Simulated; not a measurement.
# Os2O4, r2SCAN +U with spin-orbit coupling: a self-consistent calculation at fixed positions

Program: an electronic-structure code (development build), plane waves with its own PAW datasets. The cell is a known structure type with other elements put in, at an estimated volume. It was generated, and needn't be a real material.

## Input

Lengths are in Å, energies in eV and positions fractional. Keys for the starting density, mixing and convergence are left out.

```yaml
crystal:
  lattice:
    - [4.73037553, 0.0, 0.0]
    - [0.0, 4.73037553, 0.0]
    - [0.0, 0.0, 3.10952029]
  atoms:
    - { symbol: Os, position: [0.0, 0.0, 0.0] }
    - { symbol: Os, position: [0.5, 0.5, 0.5] }
    - { symbol: O, position: [0.304, 0.304, 0.0] }
    - { symbol: O, position: [0.696, 0.696, 0.0] }
    - { symbol: O, position: [0.804, 0.196, 0.5] }
    - { symbol: O, position: [0.196, 0.804, 0.5] }
kpoints:
  mp_grid: { grid: [4, 4, 6], shift: [0.5, 0.5, 0.5] }
magnetization:
  noncollinear: true
  spin_orbit: true
scf:
  occupations: { method: fermi_dirac }
hamiltonian:
  pseudopotentials: { kind: paw_fr }
  xc: r2scan
  hubbard:
    projectors: all-electron-ortho-atomic
    sites: [{ species: Os, l: d, u: 3.11, j: 0.35 }]
basis:
  ecutwfc: 500
```

## Result

- Free energy: -25010.9783 eV per cell, -4168.4964 eV per atom (its zero depends on the PAW datasets)
- Energy extrapolated to zero smearing: -25010.9571 eV per cell
- Valence electrons: 56
- k-points at the start of the run: 9
- Spin: spinor wavefunctions, with every site's spin moment under 0.01 μB

Electrons near each atom are the smooth valence density's integral over a sphere (radii in Å: Os 1.40, O 0.95). The spheres may overlap, only waves up to 11 Å⁻¹ are summed, and the values aren't ionic charges.

| Atom | Electrons |
|---|---|
| Os 1 | 15.04 |
| Os 2 | 15.04 |
| O 3 | 5.76 |
| O 4 | 5.76 |
| O 5 | 5.76 |
| O 6 | 5.76 |

Eigenvalues of the Hubbard occupation matrices (spin and orbital together):

- Os 1 5d: 0.35 0.35 0.37 0.37 0.39 0.39 0.92 0.92 0.98 0.98
- Os 2 5d: 0.35 0.35 0.37 0.37 0.39 0.39 0.92 0.92 0.98 0.98

Long-wave Fourier components of the smooth valence density, as its integral over the cell times exp(-iG·r), in electrons:

| h k l | d, Å | Re | Im |
|---|---|---|---|
| 1 1 0 | 3.345 | 21.7 | 0.00 |
| 1 -1 0 | 3.345 | 21.7 | 0.00 |
| 0 1 1 | 2.598 | 9.92 | 0.00 |
| 0 1 -1 | 2.598 | 9.92 | 0.00 |
| 1 0 1 | 2.598 | 9.92 | 0.00 |
| 1 0 -1 | 2.598 | 9.92 | 0.00 |
| 0 2 0 | 2.365 | 2.22 | 0.00 |
| 2 0 0 | 2.365 | 2.22 | 0.00 |
| 1 1 1 | 2.277 | -12.4 | 0.00 |
| 1 1 -1 | 2.277 | -12.4 | 0.00 |
| 1 -1 1 | 2.277 | 12.4 | 0.00 |
| 1 -1 -1 | 2.277 | 12.4 | 0.00 |
| 1 2 0 | 2.115 | 7.74 | 0.00 |
| 1 -2 0 | 2.115 | -7.74 | 0.00 |

A later search on this cell and these settings reached a state 117 meV per atom lower, so the state above isn't the ground state.
